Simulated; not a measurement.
# Cs2Ga2, a composed functional: a self-consistent calculation at fixed positions

Program: an electronic-structure code (development build), plane waves with its own PAW datasets. The cell is a known structure type with other elements put in, at an estimated volume. It was generated, and needn't be a real material.

## Input

Lengths are in Å, energies in eV and positions fractional. Keys for the starting density, mixing and convergence are left out.

```yaml
crystal:
  lattice:
    - [5.301082, 0.0, 0.0]
    - [0.0, 5.301082, 0.0]
    - [0.0, 0.0, 5.053239]
  atoms:
    - { symbol: Cs, position: [0.0, 0.5, 0.393] }
    - { symbol: Cs, position: [0.5, 0.0, 0.607] }
    - { symbol: Ga, position: [0.0, 0.0, 0.0] }
    - { symbol: Ga, position: [0.5, 0.5, 0.0] }
kpoints:
  mp_grid: { grid: [4, 4, 4], shift: [0.0, 0.0, 0.0] }
magnetization:
  spin_polarized: false
scf:
  occupations: { method: fermi_dirac }
  lower_state_search: "off"
hamiltonian:
  pseudopotentials: { kind: paw }
  xc: { exchange: { rpw86: 0.8, rpbe: 0.2 }, correlation: pbesol }
basis:
  ecutwfc: 420
```

## Result

- Free energy: -19081.1117 eV per cell, -4770.2779 eV per atom (its zero depends on the PAW datasets)
- Energy extrapolated to zero smearing: -19081.0419 eV per cell
- Valence electrons: 44
- k-points at the start of the run: 18
- Spin: not polarised

Electrons near each atom are the smooth valence density's integral over a sphere (radii in Å: Cs 1.40, Ga 1.40). The spheres may overlap, only waves up to 11 Å⁻¹ are summed, and the values aren't ionic charges.

| Atom | Electrons |
|---|---|
| Cs 1 | 6.70 |
| Cs 2 | 6.70 |
| Ga 3 | 11.74 |
| Ga 4 | 11.74 |

Long-wave Fourier components of the smooth valence density, as its integral over the cell times exp(-iG·r), in electrons:

| h k l | d, Å | Re | Im |
|---|---|---|---|
| 0 0 1 | 5.053 | 13.4 | 0.00 |
| 1 1 0 | 3.748 | 11.6 | 0.00 |
| 1 -1 0 | 3.748 | 11.6 | 0.00 |
| 0 1 1 | 3.658 | 0.00 | 5.09 |
| 0 1 -1 | 3.658 | 0.00 | -5.09 |
| 1 0 1 | 3.658 | 0.00 | -5.09 |
| 1 0 -1 | 3.658 | 0.00 | 5.09 |
| 1 1 1 | 3.011 | 22.8 | 0.00 |
| 1 1 -1 | 3.011 | 22.8 | 0.00 |
| 1 -1 1 | 3.011 | 22.8 | 0.00 |
| 1 -1 -1 | 3.011 | 22.8 | 0.00 |
| 0 2 0 | 2.651 | 21.2 | 0.00 |
| 2 0 0 | 2.651 | 21.2 | 0.00 |
| 0 0 2 | 2.527 | 17.3 | 0.00 |

This state isn't known to be the ground state.
